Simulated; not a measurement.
# RbZn4As3, PBEsol with spin-orbit coupling: a self-consistent calculation at fixed positions

Program: an electronic-structure code (development build), plane waves with its own PAW datasets. The cell is strained, with displaced atoms. It was generated, and needn't be a real material.

## Input

Lengths are in Å, energies in eV and positions fractional. Keys for the starting density, mixing and convergence are left out.

```yaml
crystal:
  lattice:
    - [4.292551, -0.004912, 0.006581]
    - [-0.004912, 4.263951, -0.003363]
    - [0.016337, -0.008349, 10.636301]
  atoms:
    - { symbol: Rb, position: [0.014572, 0.009773, 0.500726] }
    - { symbol: Zn, position: [0.008135, 0.496985, 0.155258] }
    - { symbol: Zn, position: [0.495518, 0.007514, 0.163812] }
    - { symbol: Zn, position: [0.009607, 0.489296, 0.847268] }
    - { symbol: Zn, position: [0.484785, 0.015224, 0.841281] }
    - { symbol: As, position: [0.507039, 0.491034, 0.295717] }
    - { symbol: As, position: [0.507467, 0.505483, 0.711914] }
    - { symbol: As, position: [0.999891, 0.001402, 0.001438] }
kpoints:
  mp_grid: { grid: [4, 4, 2], shift: [0.0, 0.5, 0.0] }
magnetization:
  noncollinear: true
  spin_orbit: true
scf:
  occupations: { method: fermi_dirac }
hamiltonian:
  pseudopotentials: { kind: paw_fr }
  xc: pbesol
basis:
  ecutwfc: 420
```

## Result

- Free energy: -30782.5554 eV per cell, -3847.8194 eV per atom (its zero depends on the PAW datasets)
- Energy extrapolated to zero smearing: -30782.5473 eV per cell
- Valence electrons: 102
- k-points at the start of the run: 16
- Spin: spinor wavefunctions, with every site's spin moment under 0.01 μB

Electrons near each atom are the smooth valence density's integral over a sphere (radii in Å: Rb 1.40, Zn 1.40, As 1.40). The spheres may overlap, only waves up to 11 Å⁻¹ are summed, and the values aren't ionic charges.

| Atom | Electrons |
|---|---|
| Rb 1 | 7.46 |
| Zn 2 | 11.13 |
| Zn 3 | 11.14 |
| Zn 4 | 11.15 |
| Zn 5 | 11.17 |
| As 6 | 14.04 |
| As 7 | 14.07 |
| As 8 | 14.09 |

Long-wave Fourier components of the smooth valence density, as its integral over the cell times exp(-iG·r), in electrons:

| h k l | d, Å | Re | Im |
|---|---|---|---|
| 0 0 1 | 10.636 | 24.0 | -0.21 |
| 0 0 2 | 5.318 | -19.6 | 1.20 |
| 1 0 0 | 4.293 | -6.42 | -1.73 |
| 0 1 0 | 4.264 | -6.44 | -2.99 |
| 1 0 1 | 3.985 | 13.7 | -1.13 |
| 1 0 -1 | 3.976 | 12.6 | -0.88 |
| 0 1 -1 | 3.960 | 11.9 | -0.54 |
| 0 1 1 | 3.956 | 11.3 | -1.19 |
| 0 0 3 | 3.545 | -13.9 | -0.07 |
| 1 0 2 | 3.345 | 36.1 | -1.71 |
| 1 0 -2 | 3.335 | 34.9 | 0.79 |
| 0 1 -2 | 3.329 | 31.2 | 1.59 |
| 0 1 2 | 3.324 | 33.7 | -0.37 |
| 1 -1 0 | 3.029 | 1.10 | -1.76 |

This state isn't known to be the ground state.
